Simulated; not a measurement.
# SiF6N2, a composed functional: a self-consistent calculation at fixed positions

Program: an electronic-structure code (development build), plane waves with its own PAW datasets. The cell is strained, with displaced atoms. It was generated, and needn't be a real material.

## Input

Lengths are in Å, energies in eV and positions fractional. Keys for the starting density, mixing and convergence are left out.

```yaml
crystal:
  lattice:
    - [5.782154, -0.13025, 0.037166]
    - [-3.003877, 5.083691, -0.019674]
    - [0.030778, -0.001043, 4.949547]
  atoms:
    - { symbol: Si, position: [0.989783, 0.010441, 0.00716] }
    - { symbol: F, position: [0.140741, 0.865959, 0.196083] }
    - { symbol: F, position: [0.111257, 0.238891, 0.163169] }
    - { symbol: F, position: [0.730323, 0.887082, 0.191087] }
    - { symbol: F, position: [0.837562, 0.118575, 0.768108] }
    - { symbol: F, position: [0.257275, 0.160325, 0.808584] }
    - { symbol: F, position: [0.842224, 0.722973, 0.763969] }
    - { symbol: "N", position: [0.295025, 0.678057, 0.31442] }
    - { symbol: "N", position: [0.643437, 0.320544, 0.752564] }
kpoints:
  mp_grid: { grid: [4, 4, 4], shift: [0.0, 0.0, 0.0] }
magnetization:
  spin_polarized: false
scf:
  occupations: { method: fermi_dirac }
  lower_state_search: "off"
hamiltonian:
  pseudopotentials: { kind: paw }
  xc: { exchange: r2scan, correlation: pbe }
basis:
  ecutwfc: 500
```

## Result

- Free energy: -6251.6126 eV per cell, -694.6236 eV per atom (its zero depends on the PAW datasets)
- Energy extrapolated to zero smearing: -6251.4853 eV per cell
- Valence electrons: 56
- k-points at the start of the run: 36
- Spin: not polarised

Electrons near each atom are the smooth valence density's integral over a sphere (radii in Å: Si 1.40, F 0.96, N 1.02). The spheres may overlap, only waves up to 11 Å⁻¹ are summed, and the values aren't ionic charges.

| Atom | Electrons |
|---|---|
| Si 1 | 9.65 |
| F 2 | 6.71 |
| F 3 | 7.03 |
| F 4 | 6.87 |
| F 5 | 6.71 |
| F 6 | 6.81 |
| F 7 | 6.67 |
| N 8 | 3.92 |
| N 9 | 3.91 |

Long-wave Fourier components of the smooth valence density, as its integral over the cell times exp(-iG·r), in electrons:

| h k l | d, Å | Re | Im |
|---|---|---|---|
| 1 -1 0 | 5.107 | 13.2 | 1.36 |
| 0 1 0 | 5.015 | 15.3 | -1.11 |
| 0 0 1 | 4.949 | 12.0 | 1.39 |
| 1 0 0 | 4.912 | 13.2 | 1.21 |
| 1 -1 1 | 3.574 | 16.5 | 3.11 |
| 1 -1 -1 | 3.534 | -2.07 | -2.17 |
| 0 1 1 | 3.523 | 17.5 | -5.45 |
| 0 1 -1 | 3.523 | -4.87 | -1.22 |
| 1 0 1 | 3.505 | -6.59 | -3.04 |
| 1 0 -1 | 3.468 | 17.2 | 0.88 |
| 1 -2 0 | 2.952 | 0.06 | 5.95 |
| 2 -1 0 | 2.889 | -0.85 | 1.53 |
| 1 1 0 | 2.839 | 0.27 | 1.05 |
| 2 -2 0 | 2.553 | -10.3 | -0.71 |

This state isn't known to be the ground state.
